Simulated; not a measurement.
# Sc2Ga2, a composed functional: a self-consistent calculation at fixed positions

Program: an electronic-structure code (development build), plane waves with its own PAW datasets. The cell matches entry 2310243 of the Crystallography Open Database, at 0.998 times its volume per atom.

## Input

Lengths are in Å, energies in eV and positions fractional. Keys for the starting density, mixing and convergence are left out.

```yaml
crystal:
  lattice:
    - [4.019309, 0.0, 0.0]
    - [2.009654, -5.099086, 0.0]
    - [0.0, 0.0, -3.892394]
  atoms:
    - { symbol: Sc, position: [0.138, 0.724, 0.75] }
    - { symbol: Sc, position: [0.862, 0.276, 0.25] }
    - { symbol: Ga, position: [0.417, 0.166, 0.75] }
    - { symbol: Ga, position: [0.583, 0.834, 0.25] }
kpoints:
  mp_grid: { grid: [5, 4, 5], shift: [0.0, 0.5, 0.5] }
magnetization:
  spin_polarized: false
scf:
  occupations: { method: fermi_dirac, width: 0.0242 }
  lower_state_search: "off"
hamiltonian:
  pseudopotentials: { kind: paw }
  xc: { exchange: pbe, correlation: pbe }
basis:
  ecutwfc: 420
```

## Result

- Free energy: -11840.0599 eV per cell, -2960.0150 eV per atom (its zero depends on the PAW datasets)
- Energy extrapolated to zero smearing: -11840.0549 eV per cell
- Valence electrons: 48
- k-points at the start of the run: 30
- Spin: not polarised

Electrons near each atom are the smooth valence density's integral over a sphere (radii in Å: Sc 1.40, Ga 1.40). The spheres may overlap, only waves up to 11 Å⁻¹ are summed, and the values aren't ionic charges.

| Atom | Electrons |
|---|---|
| Sc 1 | 9.43 |
| Sc 2 | 9.43 |
| Ga 3 | 12.29 |
| Ga 4 | 12.29 |

Long-wave Fourier components of the smooth valence density, as its integral over the cell times exp(-iG·r), in electrons:

| h k l | d, Å | Re | Im |
|---|---|---|---|
| 0 1 0 | 5.099 | 8.54 | 0.00 |
| 1 0 0 | 3.739 | -7.96 | 0.00 |
| 1 1 0 | 3.739 | -7.96 | 0.00 |
| 0 1 1 | 3.094 | 3.37 | 0.00 |
| 0 1 -1 | 3.094 | -3.37 | 0.00 |
| 1 0 1 | 2.697 | 17.2 | 0.00 |
| 1 0 -1 | 2.697 | -17.2 | 0.00 |
| 1 1 1 | 2.697 | -17.2 | 0.00 |
| 1 1 -1 | 2.697 | 17.2 | 0.00 |
| 1 -1 0 | 2.595 | -9.50 | 0.00 |
| 1 2 0 | 2.595 | -9.49 | 0.00 |
| 0 2 0 | 2.550 | -18.4 | 0.00 |
| 1 -1 1 | 2.159 | 19.2 | 0.00 |
| 1 -1 -1 | 2.159 | -19.2 | 0.00 |

This state isn't known to be the ground state.
